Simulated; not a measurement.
# Ru2F6, r2SCAN with spin-orbit coupling: a self-consistent calculation at fixed positions

Program: an electronic-structure code (development build), plane waves with its own PAW datasets. The cell is strained, with displaced atoms. It was generated, and needn't be a real material.

## Input

Lengths are in Å, energies in eV and positions fractional. Keys for the starting density, mixing and convergence are left out.

```yaml
crystal:
  lattice:
    - [0.100396, -2.960812, 4.100845]
    - [2.230806, -1.658211, -4.008317]
    - [3.364524, 1.693069, 4.16431]
  atoms:
    - { symbol: Ru, position: [0.995804, 0.004773, 0.986183], spin: 2, spin_axis: [-0.65435, 0.67361, -0.34361] }
    - { symbol: Ru, position: [0.47086, 0.494234, 0.524309], spin: 2, spin_axis: [-0.65435, 0.67361, -0.34361] }
    - { symbol: F, position: [0.370758, 0.874297, 0.741137] }
    - { symbol: F, position: [0.119521, 0.228005, 0.712763] }
    - { symbol: F, position: [0.750261, 0.600194, 0.744976] }
    - { symbol: F, position: [0.600791, 0.102644, 0.231345] }
    - { symbol: F, position: [0.86233, 0.738827, 0.267708] }
    - { symbol: F, position: [0.254456, 0.406861, 0.233849] }
kpoints:
  mp_grid: { grid: [4, 4, 4], shift: [0.0, 0.0, 0.0] }
magnetization:
  noncollinear: true
  spin_orbit: true
scf:
  occupations: { method: gaussian, width: 0.0103 }
hamiltonian:
  pseudopotentials: { kind: paw_fr }
  xc: r2scan
basis:
  ecutwfc: 500
```

## Result

- Free energy: -16623.3310 eV per cell, -2077.9164 eV per atom (its zero depends on the PAW datasets)
- Energy extrapolated to zero smearing: -16623.3310 eV per cell
- Valence electrons: 74
- k-points at the start of the run: 64
- Spin: spinor wavefunctions
- Total spin moment of the cell: about (-1.3, 1.3, -0.7) μB

Electrons near each atom are the smooth valence density's integral over a sphere (radii in Å: Ru 1.40, F 0.96). The spheres may overlap, only waves up to 11 Å⁻¹ are summed, and the values aren't ionic charges. The spin moments are the program's own, under a smooth weight round each atom that overlaps its neighbours', so an atom can show some of a neighbour's spin and they needn't add up to the total.

| Atom | Electrons | Spin moment (x, y, z), μB |
|---|---|---|
| Ru 1 | 15.06 | -0.45, 0.47, -0.24 |
| Ru 2 | 15.42 | -0.51, 0.51, -0.26 |
| F 3 | 6.80 | -0.13, 0.13, -0.07 |
| F 4 | 6.82 | -0.11, 0.12, -0.06 |
| F 5 | 6.73 | -0.06, 0.05, -0.03 |
| F 6 | 6.73 | -0.09, 0.10, -0.05 |
| F 7 | 6.70 | -0.05, 0.05, -0.02 |
| F 8 | 6.69 | -0.05, 0.04, -0.03 |

Long-wave Fourier components of the smooth valence density, as its integral over the cell times exp(-iG·r), in electrons:

| h k l | d, Å | Re | Im |
|---|---|---|---|
| 0 0 1 | 4.823 | -1.23 | 2.80 |
| 1 0 0 | 4.296 | -0.62 | -2.15 |
| 0 1 0 | 4.140 | -0.52 | 0.20 |
| 1 -1 1 | 4.079 | 0.18 | 2.31 |
| 1 0 1 | 3.816 | 24.9 | 3.15 |
| 0 1 -1 | 3.739 | 24.5 | -0.42 |
| 1 -1 0 | 3.641 | 25.5 | 1.61 |
| 1 0 -1 | 2.821 | 12.0 | 1.60 |
| 1 -1 2 | 2.765 | 17.1 | 1.45 |
| 0 1 1 | 2.761 | 14.9 | -0.20 |
| 1 1 0 | 2.585 | 2.54 | 0.65 |
| 2 -1 1 | 2.524 | 3.17 | 1.17 |
| 1 -2 1 | 2.438 | -0.84 | 1.01 |
| 1 0 2 | 2.432 | -1.67 | 2.88 |

This state isn't known to be the ground state.
